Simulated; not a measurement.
# Er2Cl6, a composed functional +U: a self-consistent calculation at fixed positions

Program: an electronic-structure code (development build), plane waves with its own PAW datasets. The cell is strained, with displaced atoms. It was generated, and needn't be a real material.

## Input

Lengths are in Å, energies in eV and positions fractional. Keys for the starting density, mixing and convergence are left out.

```yaml
crystal:
  lattice:
    - [3.389499, 5.901499, -0.000376]
    - [3.4012, -5.908277, -0.001362]
    - [2.246181, -0.002736, -5.928126]
  symmetry: { detect: false, time_reversal: true }
  atoms:
    - { symbol: Er, position: [0.171652, 0.799548, 0.012456], spin: 3 }
    - { symbol: Er, position: [0.778035, 0.16174, 0.057121], spin: 3 }
    - { symbol: Cl, position: [0.226889, 0.208132, 0.762282] }
    - { symbol: Cl, position: [0.764687, 0.787845, 0.288161] }
    - { symbol: Cl, position: [0.434618, 0.107256, 0.220139] }
    - { symbol: Cl, position: [0.935359, 0.590678, 0.767176] }
    - { symbol: Cl, position: [0.620903, 0.963558, 0.755105] }
    - { symbol: Cl, position: [0.081269, 0.422882, 0.239007] }
kpoints:
  mp_grid: { grid: [3, 3, 3], shift: [0.5, 0.0, 0.5] }
magnetization:
  spin_polarized: true
scf:
  occupations: { method: fermi_dirac }
  lower_state_search: full
hamiltonian:
  pseudopotentials: { kind: paw }
  xc:
    exchange: { pbe: { weight: 1.0, kappa: 1.091, mu: 0.2671 } }
    correlation: { pbe: 1.0 }
  hubbard: { projectors: atomic, sites: [{ species: Er, l: f, u_eff: 6.2 }] }
basis:
  ecutwfc: 420
```

## Result

- Free energy: -30879.3145 eV per cell, -3859.9143 eV per atom (its zero depends on the PAW datasets)
- Energy extrapolated to zero smearing: -30879.3145 eV per cell
- Valence electrons: 86
- k-points at the start of the run: 14
- Spin: collinear
- Total spin moment of the cell: about 6.0 μB

Electrons near each atom are the smooth valence density's integral over a sphere (radii in Å: Er 1.40, Cl 1.28). The spheres may overlap, only waves up to 11 Å⁻¹ are summed, and the values aren't ionic charges. The spin moments are the program's own, from other spheres that don't overlap.

| Atom | Electrons | Spin moment, μB |
|---|---|---|
| Er 1 | 19.78 | 2.98 |
| Er 2 | 20.01 | 2.96 |
| Cl 3 | 6.22 | 0.00 |
| Cl 4 | 6.23 | -0.01 |
| Cl 5 | 6.44 | -0.01 |
| Cl 6 | 6.28 | -0.01 |
| Cl 7 | 6.25 | -0.01 |
| Cl 8 | 6.34 | -0.01 |

Long-wave Fourier components of the smooth valence density, as its integral over the cell times exp(-iG·r), in electrons:

| h k l | d, Å | Re | Im |
|---|---|---|---|
| 0 0 1 | 5.928 | 38.2 | -7.71 |
| 1 -1 0 | 5.905 | -27.9 | -1.02 |
| 0 1 0 | 5.597 | 18.6 | 0.00 |
| 1 0 0 | 5.588 | 14.3 | 3.13 |
| 0 1 1 | 4.906 | 10.8 | -1.60 |
| 1 0 1 | 4.900 | 16.3 | -1.42 |
| 1 -1 -1 | 4.184 | -29.6 | -7.63 |
| 1 -1 1 | 4.183 | -21.3 | 2.42 |
| 0 1 -1 | 3.553 | 15.8 | 2.77 |
| 1 0 -1 | 3.551 | 5.34 | -0.40 |
| 1 -2 0 | 3.348 | -25.4 | 2.18 |
| 2 -1 0 | 3.343 | -28.2 | -5.17 |
| 1 1 1 | 3.333 | 30.7 | 2.25 |
| 1 -2 -1 | 3.182 | -3.95 | -0.55 |

This state isn't known to be the ground state. An open f shell has many self-consistent states, and a run often ends in a higher one.
